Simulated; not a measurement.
# TmSn3Ge, r2SCAN: a self-consistent calculation at fixed positions

Program: an electronic-structure code (development build), plane waves with its own PAW datasets. The cell is a crystal's, with a point defect. It was generated, and needn't be a real material.

## Input

Lengths are in Å, energies in eV and positions fractional. Keys for the starting density, mixing and convergence are left out.

```yaml
crystal:
  lattice:
    - [4.84944, -0.005573, 0.011623]
    - [-0.005573, 4.896529, 0.010194]
    - [0.011623, 0.010194, 4.868479]
  atoms:
    - { symbol: Tm, position: [0.96521, 0.970537, 0.04745] }
    - { symbol: Sn, position: [0.012029, 0.519003, 0.500064] }
    - { symbol: Sn, position: [0.505366, 0.951596, 0.491542] }
    - { symbol: Sn, position: [0.558312, 0.473972, 0.002584] }
    - { symbol: Ge, position: [0.423906, 0.538902, 0.481887] }
kpoints:
  mp_grid: { grid: [4, 4, 4], shift: [0.5, 0.5, 0.5] }
magnetization:
  spin_polarized: false
scf:
  occupations: { method: fermi_dirac }
  lower_state_search: standard
hamiltonian:
  pseudopotentials: { kind: paw }
  xc: r2scan
basis:
  ecutwfc: 500
```

## Result

- Free energy: -35333.1937 eV per cell, -7066.6387 eV per atom (its zero depends on the PAW datasets)
- Energy extrapolated to zero smearing: -35333.0337 eV per cell
- Valence electrons: 79
- k-points at the start of the run: 32
- Spin: not polarised

Electrons near each atom are the smooth valence density's integral over a sphere (radii in Å: Tm 1.40, Sn 1.40, Ge 1.40). The spheres may overlap, only waves up to 11 Å⁻¹ are summed, and the values aren't ionic charges.

| Atom | Electrons |
|---|---|
| Tm 1 | 20.87 |
| Sn 2 | 12.82 |
| Sn 3 | 12.71 |
| Sn 4 | 12.45 |
| Ge 5 | 14.41 |

Long-wave Fourier components of the smooth valence density, as its integral over the cell times exp(-iG·r), in electrons:

| h k l | d, Å | Re | Im |
|---|---|---|---|
| 0 1 0 | 4.896 | -3.90 | 9.30 |
| 0 0 1 | 4.868 | -4.39 | -7.83 |
| 1 0 0 | 4.849 | -2.02 | 2.33 |
| 0 1 1 | 3.460 | 18.7 | -8.95 |
| 1 -1 0 | 3.450 | 14.9 | 5.55 |
| 0 1 -1 | 3.445 | 16.0 | -0.73 |
| 1 0 1 | 3.444 | 17.1 | 8.81 |
| 1 1 0 | 3.442 | 16.9 | 6.69 |
| 1 0 -1 | 3.428 | 15.9 | 15.2 |
| 1 1 1 | 2.819 | 28.7 | -2.34 |
| 1 -1 1 | 2.815 | 30.0 | -16.9 |
| 1 -1 -1 | 2.814 | 28.2 | -6.85 |
| 1 1 -1 | 2.802 | 24.7 | 7.44 |
| 0 2 0 | 2.448 | 38.7 | 5.36 |

This state isn't known to be the ground state.
